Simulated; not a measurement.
# YbS2Rb, r2SCAN +U: a self-consistent calculation at fixed positions

Program: an electronic-structure code (development build), plane waves with its own PAW datasets. The cell is strained, with displaced atoms. It was generated, and needn't be a real material.

## Input

Lengths are in Å, energies in eV and positions fractional. Keys for the starting density, mixing and convergence are left out.

```yaml
crystal:
  lattice:
    - [1.999181, 3.443708, -0.032488]
    - [-1.980541, 3.432946, -0.024337]
    - [-0.021677, -2.354467, 7.532817]
  atoms:
    - { symbol: Yb, position: [0.522858, 0.515185, 0.505569] }
    - { symbol: S, position: [0.196394, 0.256783, 0.687826] }
    - { symbol: S, position: [0.765438, 0.762333, 0.300239] }
    - { symbol: Rb, position: [0.023097, 0.998816, 0.001374] }
kpoints:
  mp_grid: { grid: [5, 5, 3], shift: [0.5, 0.5, 0.0] }
magnetization:
  spin_polarized: true
scf:
  occupations: { method: fermi_dirac }
hamiltonian:
  pseudopotentials: { kind: paw }
  xc: r2scan
  hubbard:
    projectors: all-electron-ortho-atomic
    sites: [{ species: Yb, l: f, u_eff: 3.42 }]
basis:
  ecutwfc: 500
```

## Result

- Free energy: -18902.6502 eV per cell, -4725.6626 eV per atom (its zero depends on the PAW datasets)
- Energy extrapolated to zero smearing: -18902.6457 eV per cell
- Valence electrons: 45
- k-points at the start of the run: 38
- Spin: collinear
- Total spin moment of the cell: about 1.0 μB

Electrons near each atom are the smooth valence density's integral over a sphere (radii in Å: Yb 1.40, S 1.32, Rb 1.40). The spheres may overlap, only waves up to 11 Å⁻¹ are summed, and the values aren't ionic charges. The spin moments are the program's own, from other spheres that don't overlap.

| Atom | Electrons | Spin moment, μB |
|---|---|---|
| Yb 1 | 21.88 | 0.92 |
| S 2 | 5.48 | 0.02 |
| S 3 | 5.42 | 0.03 |
| Rb 4 | 7.50 | 0.00 |

Eigenvalues of the Hubbard occupation matrices (spin up; spin down):

- Yb 1 4f: 1.00 1.00 1.00 1.00 1.00 1.00 1.00; 0.09 1.00 1.00 1.00 1.00 1.00 1.00

Long-wave Fourier components of the smooth valence density, as the integral over the cell of the density times exp(-iG·r), in electrons:

| h k l | d, Å | Re | Im |
|---|---|---|---|
| 0 0 1 | 7.513 | -18.2 | 0.54 |
| 0 0 2 | 3.756 | 17.8 | -1.78 |
| 1 1 -1 | 3.407 | -11.4 | 2.93 |
| 1 0 0 | 3.407 | -11.0 | 1.96 |
| 0 1 0 | 3.395 | -12.3 | 1.68 |
| 1 0 -1 | 3.312 | 15.4 | -3.05 |
| 0 1 -1 | 3.291 | 15.8 | -0.38 |
| 1 1 0 | 3.273 | 15.1 | -5.06 |
| 1 1 -2 | 2.957 | 24.7 | -3.27 |
| 1 0 1 | 2.928 | 24.1 | -2.75 |
| 0 1 1 | 2.928 | 24.8 | -2.19 |
| 1 0 -2 | 2.757 | -9.54 | 0.78 |
| 0 1 -2 | 2.739 | -8.82 | 0.09 |
| 1 1 1 | 2.712 | -8.66 | 3.87 |

This state isn't known to be the ground state.
